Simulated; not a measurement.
# Ru4Tm2, a composed functional: a self-consistent calculation at fixed positions

Program: an electronic-structure code (development build), plane waves with its own PAW datasets. The cell is a known structure type with other elements put in, at an estimated volume. It was generated, and needn't be a real material.

## Input

Lengths are in Å, energies in eV and positions fractional. Keys for the starting density, mixing and convergence are left out.

```yaml
crystal:
  lattice:
    - [0.0, 3.691469, 3.691469]
    - [3.691469, 0.0, 3.691469]
    - [3.691469, 3.691469, 0.0]
  atoms:
    - { symbol: Ru, position: [0.625, 0.625, 0.625] }
    - { symbol: Ru, position: [0.125, 0.625, 0.625] }
    - { symbol: Ru, position: [0.625, 0.625, 0.125] }
    - { symbol: Ru, position: [0.625, 0.125, 0.625] }
    - { symbol: Tm, position: [0.0, 0.0, 0.0] }
    - { symbol: Tm, position: [0.25, 0.25, 0.25] }
kpoints:
  mp_grid: { grid: [3, 3, 3], shift: [0, 0, 0] }
magnetization:
  spin_polarized: false
scf:
  occupations: { method: fermi_dirac }
hamiltonian:
  pseudopotentials: { kind: paw }
  xc: { exchange: pbe, correlation: pbe, exx: { coeff: 0.102 } }
basis:
  ecutwfc: 420
```

## Result

The hybrid ran on the mesh above. Its free energy and density were then corrected to a 4×4×4 mesh, by adding the change that a PBE run showed between the two meshes.

- Free energy: -49334.7211 eV per cell, -8222.4535 eV per atom (its zero depends on the PAW datasets)
- Valence electrons: 110
- Spin: not polarised

Electrons near each atom are the smooth valence density's integral over a sphere (radii in Å: Ru 1.40, Tm 1.40). The spheres may overlap, only waves up to 11 Å⁻¹ are summed, and the values aren't ionic charges.

| Atom | Electrons |
|---|---|
| Ru 1 | 15.40 |
| Ru 2 | 15.40 |
| Ru 3 | 15.40 |
| Ru 4 | 15.40 |
| Tm 5 | 20.99 |
| Tm 6 | 20.99 |

Long-wave Fourier components of the smooth valence density, as the integral over the cell of the density times exp(-iG·r), in electrons:

| h k l | d, Å | Re | Im |
|---|---|---|---|
| 0 1 0 | 4.263 | 1.20 | -1.19 |
| 1 0 0 | 4.263 | 1.20 | -1.19 |
| 0 0 1 | 4.263 | 1.19 | -1.20 |
| 1 1 1 | 4.263 | 1.19 | 1.20 |
| 1 -1 0 | 2.610 | 28.7 | 0.00 |
| 0 1 -1 | 2.610 | 28.7 | 0.01 |
| 1 0 -1 | 2.610 | 28.7 | 0.01 |
| 1 2 1 | 2.610 | 28.7 | 0.01 |
| 2 1 1 | 2.610 | 28.7 | 0.01 |
| 1 1 2 | 2.610 | 28.7 | 0.00 |
| 1 2 0 | 2.226 | 22.4 | 22.4 |
| 1 -1 1 | 2.226 | 22.4 | -22.4 |
| 1 -1 -1 | 2.226 | 22.4 | 22.4 |
| 2 1 0 | 2.226 | 22.4 | 22.4 |

This state isn't known to be the ground state. Spin polarisation was switched off, and a magnetic state may lie much lower.
